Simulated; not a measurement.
# Ga4Cl4, PBE: a self-consistent calculation at fixed positions

Program: an electronic-structure code (development build), plane waves with its own PAW datasets. The cell is a crystal's, with a point defect. It was generated, and needn't be a real material.

## Input

Lengths are in Å, energies in eV and positions fractional. Keys for the starting density, mixing and convergence are left out.

```yaml
crystal:
  lattice:
    - [7.13828, 3.526184, 0.105902]
    - [-0.021762, 7.095893, 0.066296]
    - [0.036377, 0.033148, 3.566092]
  atoms:
    - { symbol: Ga, position: [0.035547, 0.960367, 0.976947] }
    - { symbol: Ga, position: [0.019339, 0.482141, 0.979962] }
    - { symbol: Ga, position: [0.498645, 0.235283, 0.007351] }
    - { symbol: Cl, position: [0.509453, 0.743743, 0.022311] }
    - { symbol: Cl, position: [0.257109, 0.102268, 0.527765] }
    - { symbol: Cl, position: [0.268657, 0.620882, 0.500187] }
    - { symbol: Cl, position: [0.758544, 0.36999, 0.478997] }
    - { symbol: Ga, position: [0.747171, 0.914836, 0.466014] }
kpoints:
  mp_grid: { grid: [3, 3, 5], shift: [0.5, 0.0, 0.5] }
magnetization:
  spin_polarized: false
scf:
  occupations: { method: fermi_dirac }
  lower_state_search: "off"
hamiltonian:
  pseudopotentials: { kind: paw }
  xc: pbe
basis:
  ecutwfc: 420
```

## Result

- Free energy: -19452.4442 eV per cell, -2431.5555 eV per atom (its zero depends on the PAW datasets)
- Energy extrapolated to zero smearing: -19452.4159 eV per cell
- Valence electrons: 80
- k-points at the start of the run: 23
- Spin: not polarised

Electrons near each atom are the smooth valence density's integral over a sphere (radii in Å: Ga 1.40, Cl 1.28). The spheres may overlap, only waves up to 11 Å⁻¹ are summed, and the values aren't ionic charges.

| Atom | Electrons |
|---|---|
| Ga 1 | 11.51 |
| Ga 2 | 11.45 |
| Ga 3 | 11.49 |
| Cl 4 | 6.11 |
| Cl 5 | 6.13 |
| Cl 6 | 6.14 |
| Cl 7 | 6.12 |
| Ga 8 | 11.55 |

Long-wave Fourier components of the smooth valence density, as the integral over the cell of the density times exp(-iG·r), in electrons:

| h k l | d, Å | Re | Im |
|---|---|---|---|
| 1 0 0 | 7.148 | 4.33 | 1.97 |
| 0 1 0 | 6.372 | 6.86 | -1.83 |
| 1 1 0 | 6.339 | -2.40 | 10.6 |
| 1 -1 0 | 3.968 | -0.07 | -1.87 |
| 2 1 0 | 3.944 | -4.45 | -9.02 |
| 2 0 0 | 3.574 | 9.80 | -5.44 |
| 0 0 1 | 3.565 | 11.0 | -0.30 |
| 1 2 0 | 3.547 | 11.5 | 9.34 |
| 1 0 1 | 3.217 | 9.22 | -4.83 |
| 0 2 0 | 3.186 | 9.71 | 8.90 |
| 2 2 0 | 3.170 | 1.15 | -5.97 |
| 1 0 -1 | 3.164 | 2.00 | -11.6 |
| 1 1 1 | 3.142 | 2.21 | 1.76 |
| 0 1 1 | 3.121 | -4.03 | -7.12 |

This state isn't known to be the ground state.
